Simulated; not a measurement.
# Mn3Rh3As3, a composed functional: a self-consistent calculation at fixed positions

Program: an electronic-structure code (development build), plane waves with its own PAW datasets. The cell is strained, with displaced atoms. It was generated, and needn't be a real material.

## Input

Lengths are in Å, energies in eV and positions fractional. Keys for the starting density, mixing and convergence are left out.

```yaml
crystal:
  lattice:
    - [6.533992, -0.024949, -0.036437]
    - [-3.288603, 5.763547, -0.003231]
    - [-0.020877, -0.014191, 3.725853]
  atoms:
    - { symbol: Mn, position: [0.588471, 0.98784, 0.462458] }
    - { symbol: Mn, position: [0.440371, 0.413762, 0.508465] }
    - { symbol: Mn, position: [0.973433, 0.571899, 0.471837] }
    - { symbol: Rh, position: [0.295864, 0.98098, 0.997362] }
    - { symbol: Rh, position: [0.74952, 0.736837, 0.035705] }
    - { symbol: Rh, position: [0.041622, 0.289334, 0.054436] }
    - { symbol: As, position: [0.942841, 0.952034, 0.450092] }
    - { symbol: As, position: [0.384378, 0.718703, 0.969667] }
    - { symbol: As, position: [0.67945, 0.319879, 0.027752] }
kpoints:
  mp_grid: { grid: [3, 3, 5], shift: [0.5, 0.5, 0.0] }
magnetization:
  spin_polarized: false
scf:
  occupations: { method: fermi_dirac }
  lower_state_search: "off"
hamiltonian:
  pseudopotentials: { kind: paw }
  xc: { exchange: { rpw86: 0.63, pbe: 0.37 }, correlation: lda }
basis:
  ecutwfc: 420
```

## Result

- Free energy: -45999.6106 eV per cell, -5111.0678 eV per atom (its zero depends on the PAW datasets)
- Energy extrapolated to zero smearing: -45999.3040 eV per cell
- Valence electrons: 141
- k-points at the start of the run: 23
- Spin: not polarised

Electrons near each atom are the smooth valence density's integral over a sphere (radii in Å: Mn 1.40, Rh 1.40, As 1.40). The spheres may overlap, only waves up to 11 Å⁻¹ are summed, and the values aren't ionic charges.

| Atom | Electrons |
|---|---|
| Mn 1 | 14.66 |
| Mn 2 | 14.19 |
| Mn 3 | 14.35 |
| Rh 4 | 16.65 |
| Rh 5 | 16.90 |
| Rh 6 | 16.28 |
| As 7 | 14.87 |
| As 8 | 14.88 |
| As 9 | 14.47 |

Long-wave Fourier components of the smooth valence density, as the integral over the cell of the density times exp(-iG·r), in electrons:

| h k l | d, Å | Re | Im |
|---|---|---|---|
| 0 1 0 | 5.751 | 4.13 | 7.04 |
| 1 -1 0 | 5.700 | -1.31 | -0.08 |
| 1 0 0 | 5.662 | -3.74 | 8.94 |
| 0 0 1 | 3.726 | 13.4 | -14.4 |
| 1 -2 0 | 3.318 | 0.25 | -1.80 |
| 1 1 0 | 3.296 | -5.31 | -5.53 |
| 2 -1 0 | 3.267 | 10.9 | 8.22 |
| 0 1 -1 | 3.138 | 2.55 | 2.58 |
| 1 0 -1 | 3.132 | -13.5 | 0.72 |
| 1 -1 -1 | 3.127 | -9.76 | 2.99 |
| 0 1 1 | 3.116 | -2.33 | -2.69 |
| 1 -1 1 | 3.110 | -7.13 | -0.02 |
| 1 0 1 | 3.093 | 1.76 | -14.4 |
| 0 2 0 | 2.875 | 4.61 | 17.8 |

This state isn't known to be the ground state. Spin polarisation was switched off, and a magnetic state may lie much lower.
